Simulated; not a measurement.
# Te2Cd2Mg2, PBE: a self-consistent calculation at fixed positions

Program: an electronic-structure code (development build), plane waves with its own PAW datasets. The cell is a known structure type with other elements put in, then strained and with its atoms displaced. It was generated, and needn't be a real material.

## Input

Lengths are in Å, energies in eV and positions fractional. Keys for the starting density, mixing and convergence are left out.

```yaml
crystal:
  lattice:
    - [4.589494, 0.019171, 0.046572]
    - [0.019171, 4.651658, 0.005025]
    - [0.072595, 0.007832, 7.243698]
  atoms:
    - { symbol: Te, position: [0.268784, 0.217187, 0.716114] }
    - { symbol: Te, position: [0.751949, 0.763903, 0.281091] }
    - { symbol: Cd, position: [0.751335, 0.266866, 0.01887] }
    - { symbol: Cd, position: [0.218782, 0.688499, 0.002999] }
    - { symbol: Mg, position: [0.239584, 0.209695, 0.348202] }
    - { symbol: Mg, position: [0.783422, 0.747958, 0.655618] }
kpoints:
  mp_grid: { grid: [4, 4, 3], shift: [0.0, 0.5, 0.5] }
magnetization:
  spin_polarized: false
scf:
  occupations: { method: gaussian, width: 0.0944 }
  lower_state_search: "off"
hamiltonian:
  pseudopotentials: { kind: paw }
  xc: pbe
basis:
  ecutwfc: 420
```

## Result

- Free energy: -34316.5384 eV per cell, -5719.4231 eV per atom (its zero depends on the PAW datasets)
- Energy extrapolated to zero smearing: -34316.5319 eV per cell
- Valence electrons: 92
- k-points at the start of the run: 24
- Spin: not polarised

Electrons near each atom are the smooth valence density's integral over a sphere (radii in Å: Te 1.40, Cd 1.40, Mg 1.40). The spheres may overlap, only waves up to 11 Å⁻¹ are summed, and the values aren't ionic charges.

| Atom | Electrons |
|---|---|
| Te 1 | 14.14 |
| Te 2 | 14.17 |
| Cd 3 | 18.72 |
| Cd 4 | 18.72 |
| Mg 5 | 8.82 |
| Mg 6 | 8.77 |

Long-wave Fourier components of the smooth valence density, as its integral over the cell times exp(-iG·r), in electrons:

| h k l | d, Å | Re | Im |
|---|---|---|---|
| 0 0 1 | 7.243 | 20.5 | -2.45 |
| 0 1 0 | 4.652 | -2.40 | -0.68 |
| 1 0 0 | 4.589 | 4.31 | 0.22 |
| 0 1 1 | 3.917 | -1.45 | -0.87 |
| 1 0 1 | 3.912 | 13.3 | 0.03 |
| 0 1 -1 | 3.910 | -17.2 | -0.73 |
| 1 0 -1 | 3.841 | -8.76 | 1.18 |
| 0 0 2 | 3.621 | 4.45 | -4.32 |
| 1 1 0 | 3.280 | -8.28 | 5.47 |
| 1 -1 0 | 3.253 | 5.86 | -4.13 |
| 1 1 1 | 3.006 | 34.8 | 4.35 |
| 1 -1 1 | 2.982 | -34.2 | 4.73 |
| 1 1 -1 | 2.970 | 37.0 | 8.35 |
| 1 -1 -1 | 2.954 | -41.3 | 1.96 |

This state isn't known to be the ground state.
